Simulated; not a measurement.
# In4Hg4, r2SCAN: a self-consistent calculation at fixed positions

Program: an electronic-structure code (development build), plane waves with its own PAW datasets. The cell is strained, with displaced atoms. It was generated, and needn't be a real material.

## Input

Lengths are in Å, energies in eV and positions fractional. Keys for the starting density, mixing and convergence are left out.

```yaml
crystal:
  lattice:
    - [3.439924, 2.003396, -4.351223]
    - [-3.493197, 6.12854, 0.012254]
    - [1.707943, 1.007799, 4.344309]
  atoms:
    - { symbol: In, position: [0.9797, 0.240271, 0.51167] }
    - { symbol: In, position: [0.021399, 0.749582, 0.474685] }
    - { symbol: In, position: [0.491101, 0.997896, 0.984651] }
    - { symbol: In, position: [0.504928, 0.524427, 0.001324] }
    - { symbol: Hg, position: [0.004831, 0.009197, 0.00335] }
    - { symbol: Hg, position: [0.983583, 0.492991, 0.007847] }
    - { symbol: Hg, position: [0.500915, 0.2461, 0.505843] }
    - { symbol: Hg, position: [0.509296, 0.750367, 0.472948] }
kpoints:
  mp_grid: { grid: [4, 3, 4], shift: [0.0, 0.5, 0.5] }
magnetization:
  spin_polarized: false
scf:
  occupations: { method: fermi_dirac }
  lower_state_search: "off"
hamiltonian:
  pseudopotentials: { kind: paw }
  xc: r2scan
basis:
  ecutwfc: 500
```

## Result

- Free energy: -77757.9450 eV per cell, -9719.7431 eV per atom (its zero depends on the PAW datasets)
- Energy extrapolated to zero smearing: -77757.8899 eV per cell
- Valence electrons: 132
- k-points at the start of the run: 24
- Spin: not polarised

Electrons near each atom are the smooth valence density's integral over a sphere (radii in Å: In 1.40, Hg 1.40). The spheres may overlap, only waves up to 11 Å⁻¹ are summed, and the values aren't ionic charges.

| Atom | Electrons |
|---|---|
| In 1 | 11.46 |
| In 2 | 11.45 |
| In 3 | 11.45 |
| In 4 | 11.46 |
| Hg 5 | 18.69 |
| Hg 6 | 18.68 |
| Hg 7 | 18.66 |
| Hg 8 | 18.71 |

Long-wave Fourier components of the smooth valence density, as the integral over the cell of the density times exp(-iG·r), in electrons:

| h k l | d, Å | Re | Im |
|---|---|---|---|
| 0 1 0 | 7.054 | 1.28 | 0.08 |
| 1 0 0 | 5.428 | -0.23 | 1.99 |
| 0 0 1 | 4.395 | 0.32 | -3.18 |
| 1 0 -1 | 4.347 | 24.2 | 0.65 |
| 1 1 0 | 4.320 | 1.81 | -6.00 |
| 1 -1 0 | 4.284 | -1.60 | 0.31 |
| 0 1 1 | 3.748 | 4.18 | 1.67 |
| 0 1 -1 | 3.713 | -5.84 | -1.12 |
| 1 -1 -1 | 3.706 | 0.47 | 0.83 |
| 1 1 -1 | 3.695 | -0.58 | -5.40 |
| 0 2 0 | 3.527 | -0.47 | -4.47 |
| 1 2 0 | 2.969 | 20.1 | 1.29 |
| 1 -2 0 | 2.946 | 19.9 | -1.35 |
| 1 0 1 | 2.905 | 19.4 | -0.54 |

This state isn't known to be the ground state.
